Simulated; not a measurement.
# Er2S4Rb2Si2Y, a composed functional: a self-consistent calculation at fixed positions

Program: an electronic-structure code (development build), plane waves with its own PAW datasets. The cell is a stack of two films. It was generated, and needn't be a real material.

## Input

Lengths are in Å, energies in eV and positions fractional. Keys for the starting density, mixing and convergence are left out.

```yaml
crystal:
  lattice:
    - [3.820919, 0.076698, -0.164175]
    - [1.976882, 3.49677, -0.040022]
    - [-0.869988, 0.257396, 20.757761]
  atoms:
    - { symbol: Er, position: [0.988984, 0.795645, 0.240682] }
    - { symbol: Er, position: [0.333553, 0.135729, 0.624625] }
    - { symbol: S, position: [0.334126, 0.131265, 0.323435] }
    - { symbol: S, position: [0.608854, 0.518212, 0.698207] }
    - { symbol: S, position: [0.622942, 0.484672, 0.179497] }
    - { symbol: S, position: [0.94909, 0.863044, 0.55136] }
    - { symbol: Rb, position: [0.281982, 0.105373, 0.052158] }
    - { symbol: Rb, position: [0.697202, 0.39945, 0.43499] }
    - { symbol: Si, position: [0.938401, 0.570498, 0.922843] }
    - { symbol: Si, position: [0.549015, 0.275771, 0.937358] }
    - { symbol: "Y", position: [0.166665, 0.018074, 0.832649] }
kpoints:
  mp_grid: { grid: [6, 5, 1], shift: [0.0, 0.0, 0.0] }
magnetization:
  spin_polarized: false
scf:
  occupations: { method: fermi_dirac }
  lower_state_search: "off"
hamiltonian:
  pseudopotentials: { kind: paw }
  xc: { exchange: { b88: 0.41, pbe: 0.59 }, correlation: lyp }
basis:
  ecutwfc: 420
```

## Result

- Free energy: -39482.0293 eV per cell, -3589.2754 eV per atom (its zero depends on the PAW datasets)
- Energy extrapolated to zero smearing: -39481.4456 eV per cell
- Valence electrons: 105
- k-points at the start of the run: 16
- Spin: not polarised

Electrons near each atom are the smooth valence density's integral over a sphere (radii in Å: Er 1.40, S 1.32, Rb 1.40, Si 1.40, Y 1.40). The spheres may overlap, only waves up to 11 Å⁻¹ are summed, and the values aren't ionic charges.

| Atom | Electrons |
|---|---|
| Er 1 | 20.06 |
| Er 2 | 20.05 |
| S 3 | 5.33 |
| S 4 | 5.36 |
| S 5 | 5.50 |
| S 6 | 5.42 |
| Rb 7 | 7.53 |
| Rb 8 | 7.50 |
| Si 9 | 3.91 |
| Si 10 | 3.85 |
| Y 11 | 8.86 |

Long-wave Fourier components of the smooth valence density, as its integral over the cell times exp(-iG·r), in electrons:

| h k l | d, Å | Re | Im |
|---|---|---|---|
| 0 0 1 | 20.696 | -9.12 | -3.22 |
| 0 0 2 | 10.348 | -16.1 | -14.9 |
| 0 0 3 | 6.899 | 5.95 | 30.3 |
| 0 0 4 | 5.174 | -3.92 | 2.55 |
| 0 0 5 | 4.139 | 16.9 | -32.8 |
| 0 1 0 | 3.455 | 16.8 | -4.15 |
| 0 0 6 | 3.449 | -10.9 | 3.74 |
| 0 1 1 | 3.423 | 16.7 | 12.4 |
| 1 1 0 | 3.395 | -7.24 | 0.25 |
| 0 1 -1 | 3.393 | -20.2 | 0.15 |
| 1 1 -1 | 3.384 | -13.1 | 8.41 |
| 1 1 1 | 3.317 | 22.9 | -11.3 |
| 0 1 2 | 3.305 | -8.14 | -23.3 |
| 1 1 -2 | 3.287 | -7.42 | -24.1 |

This state isn't known to be the ground state.
